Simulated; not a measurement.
# TeLa2O2, r2SCAN: a self-consistent calculation at fixed positions

Program: an electronic-structure code (development build), plane waves with its own PAW datasets. The cell is a known structure type with other elements put in, at an estimated volume. It was generated, and needn't be a real material.

## Input

Lengths are in Å, energies in eV and positions fractional. Keys for the starting density, mixing and convergence are left out.

```yaml
crystal:
  lattice:
    - [0.0, 4.140717, 0.0]
    - [4.140717, 0.0, 0.0]
    - [2.070359, 2.070359, -6.5671]
  atoms:
    - { symbol: Te, position: [0.0, 0.0, 0.0] }
    - { symbol: La, position: [0.34138, 0.34138, 0.31724] }
    - { symbol: La, position: [0.65862, 0.65862, 0.68276] }
    - { symbol: O, position: [0.25, 0.75, 0.5] }
    - { symbol: O, position: [0.75, 0.25, 0.5] }
kpoints:
  mp_grid: { grid: [5, 5, 3], shift: [0.5, 0.5, 0.0] }
magnetization:
  spin_polarized: false
scf:
  occupations: { method: fermi_dirac }
  lower_state_search: "off"
hamiltonian:
  pseudopotentials: { kind: paw }
  xc: r2scan
basis:
  ecutwfc: 500
```

## Result

- Free energy: -20672.6597 eV per cell, -4134.5319 eV per atom (its zero depends on the PAW datasets)
- Energy extrapolated to zero smearing: -20672.6597 eV per cell
- Valence electrons: 50
- k-points at the start of the run: 24
- Spin: not polarised

Electrons near each atom are the smooth valence density's integral over a sphere (radii in Å: Te 1.40, La 1.40, O 0.95). The spheres may overlap, only waves up to 11 Å⁻¹ are summed, and the values aren't ionic charges.

| Atom | Electrons |
|---|---|
| Te 1 | 14.22 |
| La 2 | 8.21 |
| La 3 | 8.21 |
| O 4 | 5.73 |
| O 5 | 5.73 |

Long-wave Fourier components of the smooth valence density, as its integral over the cell times exp(-iG·r), in electrons:

| h k l | d, Å | Re | Im |
|---|---|---|---|
| 0 0 1 | 6.567 | -4.35 | 0.00 |
| 0 1 0 | 3.949 | 5.33 | 0.00 |
| 0 1 1 | 3.949 | 5.33 | 0.00 |
| 1 0 0 | 3.949 | 5.33 | 0.00 |
| 1 0 1 | 3.949 | 5.33 | 0.00 |
| 0 0 2 | 3.284 | 13.7 | 0.00 |
| 0 1 2 | 3.008 | 17.5 | 0.00 |
| 0 1 -1 | 3.008 | 17.5 | 0.00 |
| 1 0 2 | 3.008 | 17.5 | 0.00 |
| 1 0 -1 | 3.008 | 17.5 | 0.00 |
| 1 1 1 | 2.928 | 7.82 | 0.00 |
| 1 -1 0 | 2.928 | 7.82 | 0.00 |
| 1 1 0 | 2.674 | 14.1 | 0.00 |
| 1 1 2 | 2.674 | 14.1 | 0.00 |

This state isn't known to be the ground state.
